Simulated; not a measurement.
# C4AgPrBi2, r2SCAN: a self-consistent calculation at fixed positions

Program: an electronic-structure code (development build), plane waves with its own PAW datasets. The cell is a known structure type with other elements put in, at an estimated volume. It was generated, and needn't be a real material.

## Input

Lengths are in Å, energies in eV and positions fractional. Keys for the starting density, mixing and convergence are left out.

```yaml
crystal:
  lattice:
    - [3.71830363, 0.0, 0.0]
    - [0.0, 3.71830363, 0.0]
    - [0.0, 0.0, 9.0114291]
  atoms:
    - { symbol: C, position: [0.5, 0.0, 0.85] }
    - { symbol: C, position: [0.0, 0.5, 0.85] }
    - { symbol: C, position: [0.5, 0.0, 0.15] }
    - { symbol: C, position: [0.0, 0.5, 0.15] }
    - { symbol: Ag, position: [0.0, 0.0, 0.5] }
    - { symbol: Pr, position: [0.0, 0.0, 0.0] }
    - { symbol: Bi, position: [0.5, 0.5, 0.7365] }
    - { symbol: Bi, position: [0.5, 0.5, 0.2635] }
kpoints:
  mp_grid: { grid: [5, 5, 2], shift: [0.0, 0.0, 0.5] }
magnetization:
  spin_polarized: false
scf:
  occupations: { method: fermi_dirac }
  lower_state_search: standard
hamiltonian:
  pseudopotentials: { kind: paw }
  xc: r2scan
basis:
  ecutwfc: 500
```

## Result

- Free energy: -40364.1282 eV per cell, -5045.5160 eV per atom (its zero depends on the PAW datasets)
- Energy extrapolated to zero smearing: -40363.9942 eV per cell
- Valence electrons: 78
- k-points at the start of the run: 6
- Spin: not polarised

Electrons near each atom are the smooth valence density's integral over a sphere (radii in Å: C 1.06, Ag 1.40, Pr 1.40, Bi 1.40). The spheres may overlap, only waves up to 11 Å⁻¹ are summed, and the values aren't ionic charges.

| Atom | Electrons |
|---|---|
| C 1 | 3.89 |
| C 2 | 3.89 |
| C 3 | 3.89 |
| C 4 | 3.89 |
| Ag 5 | 17.89 |
| Pr 6 | 11.15 |
| Bi 7 | 13.34 |
| Bi 8 | 13.34 |

Long-wave Fourier components of the smooth valence density, as its integral over the cell times exp(-iG·r), in electrons:

| h k l | d, Å | Re | Im |
|---|---|---|---|
| 0 0 1 | 9.011 | 0.26 | 0.00 |
| 0 0 2 | 4.506 | -1.05 | 0.00 |
| 0 1 0 | 3.718 | 2.64 | 0.00 |
| 1 0 0 | 3.718 | 2.64 | 0.00 |
| 0 1 1 | 3.437 | -5.43 | 0.00 |
| 0 1 -1 | 3.437 | -5.43 | 0.00 |
| 1 0 1 | 3.437 | -5.43 | 0.00 |
| 1 0 -1 | 3.437 | -5.43 | 0.00 |
| 0 0 3 | 3.004 | -12.1 | 0.00 |
| 0 1 2 | 2.868 | 32.2 | 0.00 |
| 0 1 -2 | 2.868 | 32.2 | 0.00 |
| 1 0 2 | 2.868 | 32.2 | 0.00 |
| 1 0 -2 | 2.868 | 32.2 | 0.00 |
| 1 1 0 | 2.629 | 21.1 | 0.00 |

This state isn't known to be the ground state.
